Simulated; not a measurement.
# Si8Ag8Sr4, r2SCAN: a self-consistent calculation at fixed positions

Program: an electronic-structure code (development build), plane waves with its own PAW datasets. The cell is a crystal's, with a point defect. It was generated, and needn't be a real material.

## Input

Lengths are in Å, energies in eV and positions fractional. Keys for the starting density, mixing and convergence are left out.

```yaml
crystal:
  lattice:
    - [2.059702, 2.087913, 5.024139]
    - [6.501979, -2.103653, -5.152502]
    - [2.205398, 6.367826, -5.128534]
  atoms:
    - { symbol: Si, position: [0.248642, 0.162713, 0.327037] }
    - { symbol: Si, position: [0.722079, 0.674278, 0.301437] }
    - { symbol: Si, position: [0.008536, 0.425966, 0.834029] }
    - { symbol: Si, position: [0.48185, 0.911767, 0.807517] }
    - { symbol: Si, position: [0.515983, 0.085888, 0.187785] }
    - { symbol: Si, position: [0.057906, 0.610363, 0.215174] }
    - { symbol: Si, position: [0.279296, 0.34149, 0.663889] }
    - { symbol: Ag, position: [0.702911, 0.830677, 0.686821] }
    - { symbol: Ag, position: [0.178844, 0.070514, 0.622005] }
    - { symbol: Ag, position: [0.698939, 0.566239, 0.622104] }
    - { symbol: Si, position: [0.957552, 0.320919, 0.151171] }
    - { symbol: Ag, position: [0.416461, 0.808081, 0.145302] }
    - { symbol: Ag, position: [0.584712, 0.150706, 0.860171] }
    - { symbol: Ag, position: [0.065493, 0.660314, 0.886108] }
    - { symbol: Ag, position: [0.299608, 0.445146, 0.393038] }
    - { symbol: Ag, position: [0.820522, 0.937782, 0.366261] }
    - { symbol: Sr, position: [0.01084, 0.03215, 0.010003] }
    - { symbol: Sr, position: [0.512609, 0.507302, 0.990396] }
    - { symbol: Sr, position: [0.730973, 0.253209, 0.516962] }
    - { symbol: Sr, position: [0.21783, 0.773417, 0.488774] }
kpoints:
  mp_grid: { grid: [4, 3, 3], shift: [0.5, 0.5, 0.0] }
magnetization:
  spin_polarized: false
scf:
  occupations: { method: cold, width: 0.2313 }
  lower_state_search: "off"
hamiltonian:
  pseudopotentials: { kind: paw }
  xc: r2scan
basis:
  ecutwfc: 500
```

## Result

- Free energy: -80162.9833 eV per cell, -4008.1492 eV per atom (its zero depends on the PAW datasets)
- Energy extrapolated to zero smearing: -80162.9774 eV per cell
- Valence electrons: 224
- k-points at the start of the run: 18
- Spin: not polarised

Electrons near each atom are the smooth valence density's integral over a sphere (radii in Å: Si 1.40, Ag 1.40, Sr 1.40). The spheres may overlap, only waves up to 11 Å⁻¹ are summed, and the values aren't ionic charges.

| Atom | Electrons |
|---|---|
| Si 1 | 3.61 |
| Si 2 | 3.65 |
| Si 3 | 3.76 |
| Si 4 | 4.09 |
| Si 5 | 3.50 |
| Si 6 | 3.82 |
| Si 7 | 3.82 |
| Ag 8 | 18.50 |
| Ag 9 | 18.44 |
| Ag 10 | 18.39 |
| Si 11 | 3.33 |
| Ag 12 | 18.59 |
| Ag 13 | 18.50 |
| Ag 14 | 18.46 |
| Ag 15 | 18.65 |
| Ag 16 | 18.44 |
| Sr 17 | 8.15 |
| Sr 18 | 8.12 |
| Sr 19 | 8.17 |
| Sr 20 | 8.21 |

Long-wave Fourier components of the smooth valence density, as its integral over the cell times exp(-iG·r), in electrons:

| h k l | d, Å | Re | Im |
|---|---|---|---|
| 0 0 1 | 7.836 | -20.2 | 22.1 |
| 0 1 0 | 7.548 | 13.4 | 26.6 |
| 0 1 1 | 6.731 | 4.19 | 6.18 |
| 1 0 0 | 5.469 | -12.2 | 6.33 |
| 1 -1 0 | 5.254 | 12.4 | 6.32 |
| 1 -1 -1 | 5.064 | -78.2 | -4.96 |
| 0 1 -1 | 4.683 | -2.05 | 3.71 |
| 1 0 -1 | 4.566 | 14.9 | -8.74 |
| 1 0 1 | 4.407 | -25.4 | -5.04 |
| 0 1 2 | 4.111 | 3.29 | -21.2 |
| 0 2 1 | 3.985 | 19.2 | -24.8 |
| 1 -2 -1 | 3.919 | -14.9 | 10.2 |
| 0 0 2 | 3.918 | 2.27 | 3.53 |
| 1 1 0 | 3.900 | -3.52 | 14.5 |

This state isn't known to be the ground state.
